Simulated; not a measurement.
# Ti3O12Ba4, PBE: a self-consistent calculation at fixed positions

Program: an electronic-structure code (development build), plane waves with its own PAW datasets. The cell is a crystal's, with a point defect. It was generated, and needn't be a real material.

## Input

Lengths are in Å, energies in eV and positions fractional. Keys for the starting density, mixing and convergence are left out.

```yaml
crystal:
  lattice:
    - [3.96616536, 3.96616536, 0.0]
    - [-3.96616536, 3.96616536, 0.0]
    - [0.0, 0.0, 7.93233072]
  atoms:
    - { symbol: Ti, position: [0.0, 0.0, 0.5] }
    - { symbol: Ti, position: [0.5, 0.5, 0.0] }
    - { symbol: Ti, position: [0.5, 0.5, 0.5] }
    - { symbol: O, position: [0.25, 0.75, 0.0], spin: 0.5 }
    - { symbol: O, position: [0.25, 0.75, 0.5] }
    - { symbol: O, position: [0.75, 0.25, 0.0], spin: 0.5 }
    - { symbol: O, position: [0.75, 0.25, 0.5] }
    - { symbol: O, position: [0.25, 0.25, 0.0], spin: 0.5 }
    - { symbol: O, position: [0.25, 0.25, 0.5] }
    - { symbol: O, position: [0.75, 0.75, 0.0], spin: 0.5 }
    - { symbol: O, position: [0.75, 0.75, 0.5] }
    - { symbol: O, position: [0.0, 0.0, 0.25], spin: 0.5 }
    - { symbol: O, position: [0.0, 0.0, 0.75], spin: 0.5 }
    - { symbol: O, position: [0.5, 0.5, 0.25] }
    - { symbol: O, position: [0.5, 0.5, 0.75] }
    - { symbol: Ba, position: [0.5, 0.0, 0.25] }
    - { symbol: Ba, position: [0.5, 0.0, 0.75] }
    - { symbol: Ba, position: [0.0, 0.5, 0.25] }
    - { symbol: Ba, position: [0.0, 0.5, 0.75] }
kpoints:
  mp_grid: { grid: [3, 3, 3], shift: [0.5, 0.5, 0.5] }
magnetization:
  spin_polarized: true
scf:
  occupations: { method: fermi_dirac }
hamiltonian:
  pseudopotentials: { kind: paw }
  xc: pbe
basis:
  ecutwfc: 420
total_charge: -1
```

## Result

- Free energy: -38114.0844 eV per cell, -2006.0044 eV per atom (its zero depends on the PAW datasets)
- Energy extrapolated to zero smearing: -38113.9755 eV per cell
- Valence electrons: 149
- k-points at the start of the run: 6
- Spin: collinear
- Total spin moment of the cell: about 2.9 μB

Electrons near each atom are the smooth valence density's integral over a sphere (radii in Å: Ti 1.40, O 0.95, Ba 1.40). The spheres may overlap, only waves up to 11 Å⁻¹ are summed, and the values aren't ionic charges. The spin moments are the program's own, from other spheres that don't overlap.

| Atom | Electrons | Spin moment, μB |
|---|---|---|
| Ti 1 | 11.90 | -0.04 |
| Ti 2 | 11.94 | -0.07 |
| Ti 3 | 11.88 | -0.01 |
| O 4 | 5.53 | 0.47 |
| O 5 | 5.73 | 0.03 |
| O 6 | 5.53 | 0.47 |
| O 7 | 5.73 | 0.03 |
| O 8 | 5.53 | 0.47 |
| O 9 | 5.73 | 0.03 |
| O 10 | 5.53 | 0.47 |
| O 11 | 5.73 | 0.03 |
| O 12 | 5.54 | 0.35 |
| O 13 | 5.54 | 0.35 |
| O 14 | 5.73 | 0.05 |
| O 15 | 5.73 | 0.05 |
| Ba 16 | 7.48 | 0.00 |
| Ba 17 | 7.48 | 0.00 |
| Ba 18 | 7.48 | 0.00 |
| Ba 19 | 7.48 | 0.00 |

Long-wave Fourier components of the smooth valence density, as its integral over the cell times exp(-iG·r), in electrons:

| h k l | d, Å | Re | Im |
|---|---|---|---|
| 0 0 1 | 7.932 | -10.8 | 0.00 |
| 0 1 0 | 5.609 | -9.88 | 0.00 |
| 1 0 0 | 5.609 | -9.88 | 0.00 |
| 1 0 1 | 4.580 | -9.20 | 0.00 |
| 1 0 -1 | 4.580 | -9.20 | 0.00 |
| 0 1 1 | 4.580 | -9.20 | 0.00 |
| 0 1 -1 | 4.580 | -9.20 | 0.00 |
| 1 -1 0 | 3.966 | 25.6 | 0.00 |
| 0 0 2 | 3.966 | 25.5 | 0.00 |
| 1 1 0 | 3.966 | 25.6 | 0.00 |
| 1 -1 1 | 3.547 | -7.97 | 0.00 |
| 1 -1 -1 | 3.547 | -7.97 | 0.00 |
| 1 1 1 | 3.547 | -7.97 | 0.00 |
| 1 1 -1 | 3.547 | -7.97 | 0.00 |

This state isn't known to be the ground state.
